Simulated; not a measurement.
# Ta2Br8, PBE0: a self-consistent calculation at fixed positions

Program: an electronic-structure code (development build), plane waves with its own PAW datasets. The cell is a known structure type with other elements put in, at an estimated volume. It was generated, and needn't be a real material.

## Input

Lengths are in Å, energies in eV and positions fractional. Keys for the starting density, mixing and convergence are left out.

```yaml
crystal:
  lattice:
    - [0.0, 7.209428, 0.0]
    - [4.140967, -3.604714, 4.695609]
    - [4.503702, 3.604714, -4.695609]
  atoms:
    - { symbol: Ta, position: [0.2168, 0.0, 0.0] }
    - { symbol: Ta, position: [0.7832, 0.0, 0.0] }
    - { symbol: Br, position: [0.2175, 0.2574, 0.8224] }
    - { symbol: Br, position: [0.7825, 0.7426, 0.1776] }
    - { symbol: Br, position: [0.29182, 0.74746, 0.69362] }
    - { symbol: Br, position: [0.23798, 0.25254, 0.30638] }
    - { symbol: Br, position: [0.70818, 0.25254, 0.30638] }
    - { symbol: Br, position: [0.76202, 0.74746, 0.69362] }
    - { symbol: Br, position: [0.6951, 0.2212, 0.831] }
    - { symbol: Br, position: [0.3049, 0.7788, 0.169] }
kpoints:
  mp_grid: { grid: [2, 2, 2], shift: [0, 0, 0] }
magnetization:
  spin_polarized: false
scf:
  occupations: { method: fermi_dirac, width: 0.0588 }
hamiltonian:
  pseudopotentials: { kind: paw }
  xc: pbe0
basis:
  ecutwfc: 420
```

## Result

The hybrid ran on the mesh above. Its free energy and density were then corrected to a 3×3×3 mesh, by adding the change that a PBE run showed between the two meshes.

- Free energy: -42149.6193 eV per cell, -4214.9619 eV per atom (its zero depends on the PAW datasets)
- Valence electrons: 82
- k-points at the start of the run: 6
- Spin: not polarised

Electrons near each atom are the smooth valence density's integral over a sphere (radii in Å: Ta 1.40, Br 1.40). The spheres may overlap, only waves up to 11 Å⁻¹ are summed, and the values aren't ionic charges.

| Atom | Electrons |
|---|---|
| Ta 1 | 10.99 |
| Ta 2 | 10.99 |
| Br 3 | 6.15 |
| Br 4 | 6.15 |
| Br 5 | 6.14 |
| Br 6 | 6.14 |
| Br 7 | 6.14 |
| Br 8 | 6.14 |
| Br 9 | 6.12 |
| Br 10 | 6.12 |

Long-wave Fourier components of the smooth valence density, as its integral over the cell times exp(-iG·r), in electrons:

| h k l | d, Å | Re | Im |
|---|---|---|---|
| 0 0 1 | 6.484 | 24.3 | 0.00 |
| 0 1 0 | 6.239 | 22.6 | 0.00 |
| 1 0 0 | 5.719 | 0.81 | 0.00 |
| 1 -1 1 | 5.719 | 0.81 | 0.00 |
| 1 0 1 | 5.535 | 4.22 | 0.00 |
| 1 -1 0 | 5.535 | 4.22 | 0.00 |
| 0 1 -1 | 4.696 | 20.7 | 0.00 |
| 0 1 1 | 4.319 | 16.8 | 0.00 |
| 1 0 -1 | 3.625 | 3.02 | 0.00 |
| 1 -1 2 | 3.625 | 3.02 | 0.00 |
| 2 -1 1 | 3.605 | -13.6 | 0.00 |
| 1 1 0 | 3.538 | 2.14 | 0.00 |
| 1 -2 1 | 3.538 | 2.14 | 0.00 |
| 1 0 2 | 3.486 | 4.46 | 0.00 |

This state isn't known to be the ground state.
